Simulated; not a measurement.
# SrCeO3, revPBE +U: a self-consistent calculation at fixed positions

Program: an electronic-structure code (development build), plane waves with its own PAW datasets. The cell is a known structure type with other elements put in, at an estimated volume. It was generated, and needn't be a real material.

## Input

Lengths are in Å, energies in eV and positions fractional. Keys for the starting density, mixing and convergence are left out.

```yaml
crystal:
  lattice:
    - [4.251567, 0.0, 0.0]
    - [0.0, 4.251567, 0.0]
    - [0.0, 0.0, 4.251567]
  atoms:
    - { symbol: Sr, position: [0.0, 0.0, 0.0] }
    - { symbol: Ce, position: [0.5, 0.5, 0.5] }
    - { symbol: O, position: [0.5, 0.5, 0.0] }
    - { symbol: O, position: [0.0, 0.5, 0.5] }
    - { symbol: O, position: [0.5, 0.0, 0.5] }
kpoints:
  mp_grid: { grid: [4, 4, 4], shift: [0.5, 0.5, 0.5] }
magnetization:
  spin_polarized: false
scf:
  occupations: { method: fermi_dirac }
hamiltonian:
  pseudopotentials: { kind: paw }
  xc: revpbe
  hubbard:
    projectors: all-electron-ortho-atomic
    sites: [{ species: Ce, l: f, u_eff: 6.31 }]
basis:
  ecutwfc: 420
```

## Result

- Free energy: -11842.0479 eV per cell, -2368.4096 eV per atom (its zero depends on the PAW datasets)
- Energy extrapolated to zero smearing: -11842.0479 eV per cell
- Valence electrons: 40
- k-points at the start of the run: 4
- Spin: not polarised

Electrons near each atom are the smooth valence density's integral over a sphere (radii in Å: Sr 1.40, Ce 1.40, O 0.95). The spheres may overlap, only waves up to 11 Å⁻¹ are summed, and the values aren't ionic charges.

| Atom | Electrons |
|---|---|
| Sr 1 | 7.94 |
| Ce 2 | 9.97 |
| O 3 | 5.77 |
| O 4 | 5.77 |
| O 5 | 5.77 |

Eigenvalues of the Hubbard occupation matrices (for one spin):

- Ce 2 4f: 0.00 0.02 0.02 0.02 0.10 0.10 0.10

Long-wave Fourier components of the smooth valence density, as the integral over the cell of the density times exp(-iG·r), in electrons:

| h k l | d, Å | Re | Im |
|---|---|---|---|
| 0 0 1 | 4.252 | -6.14 | 0.00 |
| 0 1 0 | 4.252 | -6.14 | 0.00 |
| 1 0 0 | 4.252 | -6.14 | 0.00 |
| 0 1 1 | 3.006 | 4.59 | 0.00 |
| 0 1 -1 | 3.006 | 4.59 | 0.00 |
| 1 0 1 | 3.006 | 4.59 | 0.00 |
| 1 0 -1 | 3.006 | 4.59 | 0.00 |
| 1 1 0 | 3.006 | 4.59 | 0.00 |
| 1 -1 0 | 3.006 | 4.59 | 0.00 |
| 1 1 1 | 2.455 | 12.2 | 0.00 |
| 1 1 -1 | 2.455 | 12.2 | 0.00 |
| 1 -1 1 | 2.455 | 12.2 | 0.00 |
| 1 -1 -1 | 2.455 | 12.2 | 0.00 |
| 0 0 2 | 2.126 | 14.5 | 0.00 |

This state isn't known to be the ground state. Spin polarisation was switched off, and a magnetic state may lie much lower.
